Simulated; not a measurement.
# Ge2Ru2Yb, r2SCAN +U: a self-consistent calculation at fixed positions

Program: an electronic-structure code (development build), plane waves with its own PAW datasets. The cell is a slab in vacuum. It was generated, and needn't be a real material.

## Input

Lengths are in Å, energies in eV and positions fractional. Keys for the starting density, mixing and convergence are left out.

```yaml
crystal:
  lattice:
    - [4.242994, 0.0, 0.0]
    - [2.120944, -5.364047, 0.0]
    - [0.0, 0.0, 19.82992187]
  atoms:
    - { symbol: Ge, position: [0.192962, 0.503062, 0.57135484] }
    - { symbol: Ge, position: [0.594468, 0.802933, 0.42864516] }
    - { symbol: Ru, position: [0.591939, 0.710943, 0.54534273], spin: 2.0 }
    - { symbol: Ru, position: [0.161337, 0.585569, 0.45421639], spin: 2.0 }
    - { symbol: Yb, position: [0.908306, 0.158717, 0.48527744], spin: 1.0 }
kpoints:
  mp_grid: { grid: [5, 4, 1], shift: [0.0, 0.5, 0.0] }
magnetization:
  spin_polarized: true
scf:
  occupations: { method: fermi_dirac }
hamiltonian:
  pseudopotentials: { kind: paw }
  xc: r2scan
  hubbard:
    projectors: all-electron-ortho-atomic
    sites: [{ species: Ru, l: d, u_eff: 1.94 }]
efield:
  axis: 3
  dipole_correction: true
basis:
  ecutwfc: 500
```

## Result

- Free energy: -34187.4733 eV per cell, -6837.4947 eV per atom (its zero depends on the PAW datasets)
- Energy extrapolated to zero smearing: -34187.3878 eV per cell
- Valence electrons: 84
- k-points at the start of the run: 10
- Spin: collinear
- Total spin moment of the cell: about 2.7 μB

Electrons near each atom are the smooth valence density's integral over a sphere (radii in Å: Ge 1.40, Ru 1.40, Yb 1.40). The spheres may overlap, only waves up to 11 Å⁻¹ are summed, and the values aren't ionic charges. The spin moments are the program's own, from other spheres that don't overlap.

| Atom | Electrons | Spin moment, μB |
|---|---|---|
| Ge 1 | 13.13 | -0.08 |
| Ge 2 | 13.21 | -0.06 |
| Ru 3 | 15.15 | 1.30 |
| Ru 4 | 15.24 | 1.06 |
| Yb 5 | 21.93 | 0.11 |

Long-wave Fourier components of the smooth valence density, as its integral over the cell times exp(-iG·r), in electrons:

| h k l | d, Å | Re | Im |
|---|---|---|---|
| 0 0 1 | 19.830 | -78.8 | -2.23 |
| 0 0 2 | 9.915 | 64.8 | 4.29 |
| 0 0 3 | 6.610 | -45.3 | -6.05 |
| 0 1 0 | 5.364 | -11.9 | 14.5 |
| 0 1 1 | 5.178 | 12.1 | -18.1 |
| 0 1 -1 | 5.178 | 8.78 | -6.71 |
| 0 0 4 | 4.957 | 24.7 | 7.46 |
| 0 1 2 | 4.718 | -8.70 | 16.7 |
| 0 1 -2 | 4.718 | -3.88 | -3.25 |
| 0 1 3 | 4.165 | 2.25 | -10.7 |
| 0 1 -3 | 4.165 | -1.22 | 13.0 |
| 0 0 5 | 3.966 | -6.71 | -8.52 |
| 1 0 0 | 3.946 | 6.80 | 2.44 |
| 1 1 0 | 3.946 | 0.45 | -3.23 |

This state isn't known to be the ground state.
